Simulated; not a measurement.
# AuCrS2, PBE with spin-orbit coupling: a self-consistent calculation at fixed positions

Program: an electronic-structure code (development build), plane waves with its own PAW datasets. The cell is strained, with displaced atoms. It was generated, and needn't be a real material.

## Input

Lengths are in Å, energies in eV and positions fractional. Keys for the starting density, mixing and convergence are left out.

```yaml
crystal:
  lattice:
    - [1.693698, 2.943453, 0.023787]
    - [-1.68653, 2.939315, 0.00402]
    - [-1.648308, 1.011373, 6.912086]
  atoms:
    - { symbol: Au, position: [0.794412, 0.360779, 0.538717] }
    - { symbol: Cr, position: [0.365794, 0.335776, 0.999066], spin: 3, spin_axis: [-0.77633, -0.01225, 0.6302] }
    - { symbol: S, position: [0.875401, 0.22219, 0.812516] }
    - { symbol: S, position: [0.708649, 0.557639, 0.160035] }
kpoints:
  mp_grid: { grid: [6, 6, 3], shift: [0.5, 0.5, 0.0] }
magnetization:
  noncollinear: true
  spin_orbit: true
scf:
  occupations: { method: fermi_dirac }
hamiltonian:
  pseudopotentials: { kind: paw_fr }
  xc: pbe
basis:
  ecutwfc: 420
```

## Result

- Free energy: -18368.1865 eV per cell, -4592.0466 eV per atom (its zero depends on the PAW datasets)
- Energy extrapolated to zero smearing: -18368.1662 eV per cell
- Valence electrons: 45
- k-points at the start of the run: 108
- Spin: spinor wavefunctions
- Total spin moment of the cell: about (0.2, 0.5, 2.7) μB

Electrons near each atom are the smooth valence density's integral over a sphere (radii in Å: Au 1.40, Cr 1.40, S 1.32). The spheres may overlap, only waves up to 11 Å⁻¹ are summed, and the values aren't ionic charges. The spin moments are the program's own, under a smooth weight round each atom that overlaps its neighbours', so an atom can show some of a neighbour's spin and they needn't add up to the total.

| Atom | Electrons | Spin moment (x, y, z), μB |
|---|---|---|
| Au 1 | 18.25 | 0.00, 0.00, 0.02 |
| Cr 2 | 14.09 | 0.16, 0.39, 2.25 |
| S 3 | 6.51 | 0.01, 0.02, 0.11 |
| S 4 | 5.63 | 0.01, 0.02, 0.13 |

Long-wave Fourier components of the smooth valence density, as its integral over the cell times exp(-iG·r), in electrons:

| h k l | d, Å | Re | Im |
|---|---|---|---|
| 0 0 1 | 6.917 | 0.83 | 4.62 |
| 0 0 2 | 3.458 | 18.1 | -6.70 |
| 1 0 0 | 2.911 | -1.91 | 8.18 |
| 1 1 0 | 2.908 | 5.38 | -4.46 |
| 0 1 1 | 2.897 | 6.36 | 0.59 |
| 1 1 1 | 2.837 | -6.64 | 19.2 |
| 0 1 0 | 2.822 | -13.4 | -17.7 |
| 1 0 -1 | 2.812 | -6.45 | -17.8 |
| 1 0 1 | 2.570 | -10.1 | -11.7 |
| 1 1 -1 | 2.548 | -8.75 | 11.5 |
| 0 1 2 | 2.544 | -10.9 | -8.02 |
| 1 1 2 | 2.410 | -3.19 | 0.76 |
| 0 1 -1 | 2.398 | -2.80 | -0.33 |
| 1 0 -2 | 2.379 | -8.44 | 0.58 |

This state isn't known to be the ground state.
